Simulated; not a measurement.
# Bi2Pb2Te2Pt3, PBE: a self-consistent calculation at fixed positions

Program: an electronic-structure code (development build), plane waves with its own PAW datasets. The cell is a known structure type with other elements put in, at an estimated volume. It was generated, and needn't be a real material.

## Input

Lengths are in Å, energies in eV and positions fractional. Keys for the starting density, mixing and convergence are left out.

```yaml
crystal:
  lattice:
    - [2.110784, 3.655983, 0.0]
    - [-2.110784, 3.655983, 0.0]
    - [0.0, 0.0, 16.798606]
  atoms:
    - { symbol: Bi, position: [0.0, 0.0, 0.19477] }
    - { symbol: Bi, position: [0.0, 0.0, 0.80523] }
    - { symbol: Pb, position: [0.33333, 0.33334, 0.60123] }
    - { symbol: Pb, position: [0.66667, 0.66666, 0.39877] }
    - { symbol: Te, position: [0.33333, 0.33334, 0.9106] }
    - { symbol: Te, position: [0.66667, 0.66666, 0.0894] }
    - { symbol: Pt, position: [0.33333, 0.33334, 0.29817] }
    - { symbol: Pt, position: [0.66667, 0.66666, 0.70183] }
    - { symbol: Pt, position: [0.0, 0.0, 0.5] }
kpoints:
  mp_grid: { grid: [5, 5, 1], shift: [0.0, 0.0, 0.5] }
magnetization:
  spin_polarized: false
scf:
  occupations: { method: fermi_dirac }
  lower_state_search: "off"
hamiltonian:
  pseudopotentials: { kind: paw }
  xc: pbe
basis:
  ecutwfc: 420
```

## Result

- Free energy: -100134.8961 eV per cell, -11126.0996 eV per atom (its zero depends on the PAW datasets)
- Energy extrapolated to zero smearing: -100134.8363 eV per cell
- Valence electrons: 144
- k-points at the start of the run: 5
- Spin: not polarised

Electrons near each atom are the smooth valence density's integral over a sphere (radii in Å: Bi 1.40, Pb 1.40, Te 1.40, Pt 1.40). The spheres may overlap, only waves up to 11 Å⁻¹ are summed, and the values aren't ionic charges.

| Atom | Electrons |
|---|---|
| Bi 1 | 12.73 |
| Bi 2 | 12.73 |
| Pb 3 | 11.93 |
| Pb 4 | 11.93 |
| Te 5 | 14.04 |
| Te 6 | 14.04 |
| Pt 7 | 16.86 |
| Pt 8 | 16.86 |
| Pt 9 | 16.82 |

Long-wave Fourier components of the smooth valence density, as its integral over the cell times exp(-iG·r), in electrons:

| h k l | d, Å | Re | Im |
|---|---|---|---|
| 0 0 1 | 16.799 | -13.7 | 0.00 |
| 0 0 2 | 8.399 | -11.5 | 0.00 |
| 0 0 3 | 5.599 | -7.44 | 0.00 |
| 0 0 4 | 4.200 | -3.69 | 0.00 |
| 1 0 0 | 3.656 | -0.96 | 0.00 |
| 0 1 0 | 3.656 | -0.96 | 0.00 |
| 1 1 0 | 3.656 | -0.96 | 0.00 |
| 1 0 1 | 3.572 | -6.43 | 0.00 |
| 1 0 -1 | 3.572 | -2.73 | 0.00 |
| 0 1 1 | 3.572 | -6.43 | 0.00 |
| 0 1 -1 | 3.572 | -2.73 | 0.00 |
| 1 1 1 | 3.572 | -2.73 | 0.00 |
| 1 1 -1 | 3.572 | -6.43 | 0.00 |
| 0 0 5 | 3.360 | -21.5 | 0.00 |

This state isn't known to be the ground state.
